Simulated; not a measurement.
# V3Ga3Er3, PBE: a self-consistent calculation at fixed positions

Program: an electronic-structure code (development build), plane waves with its own PAW datasets. The cell is a known structure type with other elements put in, at an estimated volume. It was generated, and needn't be a real material.

## Input

Lengths are in Å, energies in eV and positions fractional. Keys for the starting density, mixing and convergence are left out.

```yaml
crystal:
  lattice:
    - [3.53228759, 6.11809835, 0.0]
    - [-3.53228759, 6.11809835, 0.0]
    - [0.0, 0.0, 4.28605915]
  atoms:
    - { symbol: V, position: [0.2444, 0.7556, 0.5] }
    - { symbol: V, position: [0.7556, 0.0, 0.5] }
    - { symbol: V, position: [0.0, 0.2444, 0.5] }
    - { symbol: Ga, position: [0.0, 0.0, 0.0] }
    - { symbol: Ga, position: [0.3333, 0.3334, 0.5] }
    - { symbol: Ga, position: [0.6667, 0.6666, 0.5] }
    - { symbol: Er, position: [0.57582, 0.42418, 0.0] }
    - { symbol: Er, position: [0.42418, 0.0, 0.0] }
    - { symbol: Er, position: [0.0, 0.57582, 0.0] }
kpoints:
  mp_grid: { grid: [3, 3, 4], shift: [0.0, 0.0, 0.5] }
magnetization:
  spin_polarized: true
scf:
  occupations: { method: fermi_dirac }
hamiltonian:
  pseudopotentials: { kind: paw }
  xc: pbe
basis:
  ecutwfc: 420
```

## Result

- Free energy: -56348.8645 eV per cell, -6260.9849 eV per atom (its zero depends on the PAW datasets)
- Energy extrapolated to zero smearing: -56348.5939 eV per cell
- Valence electrons: 144
- k-points at the start of the run: 18 (the crystal's symmetry wasn't imposed)
- Spin: collinear
- Total spin moment of the cell: about -0.3 μB

Electrons near each atom are the smooth valence density's integral over a sphere (radii in Å: V 1.40, Ga 1.40, Er 1.40). The spheres may overlap, only waves up to 11 Å⁻¹ are summed, and the values aren't ionic charges. The spin moments are the program's own, from other spheres that don't overlap.

| Atom | Electrons | Spin moment, μB |
|---|---|---|
| V 1 | 11.92 | -2.15 |
| V 2 | 11.92 | -2.15 |
| V 3 | 11.92 | -2.15 |
| Ga 4 | 12.22 | 0.09 |
| Ga 5 | 12.26 | 0.05 |
| Ga 6 | 12.26 | 0.05 |
| Er 7 | 19.96 | 2.53 |
| Er 8 | 19.96 | 2.53 |
| Er 9 | 19.96 | 2.53 |

Long-wave Fourier components of the smooth valence density, as its integral over the cell times exp(-iG·r), in electrons:

| h k l | d, Å | Re | Im |
|---|---|---|---|
| 0 1 0 | 6.118 | -2.87 | 0.00 |
| 1 0 0 | 6.118 | -2.85 | 0.00 |
| 1 1 0 | 6.118 | -2.85 | 0.00 |
| 0 0 1 | 4.286 | 10.7 | 0.00 |
| 1 -1 0 | 3.532 | 2.11 | -9.73 |
| 1 2 0 | 3.532 | 2.11 | -9.73 |
| 2 1 0 | 3.532 | 2.11 | 9.73 |
| 0 1 1 | 3.510 | -2.39 | 0.00 |
| 0 1 -1 | 3.510 | -2.39 | 0.00 |
| 1 0 1 | 3.510 | -2.40 | 0.00 |
| 1 0 -1 | 3.510 | -2.40 | 0.00 |
| 1 1 1 | 3.510 | -2.40 | 0.00 |
| 1 1 -1 | 3.510 | -2.40 | 0.00 |
| 0 2 0 | 3.059 | 23.3 | 0.00 |

This state isn't known to be the ground state. An open f shell has many self-consistent states, and a run often ends in a higher one.
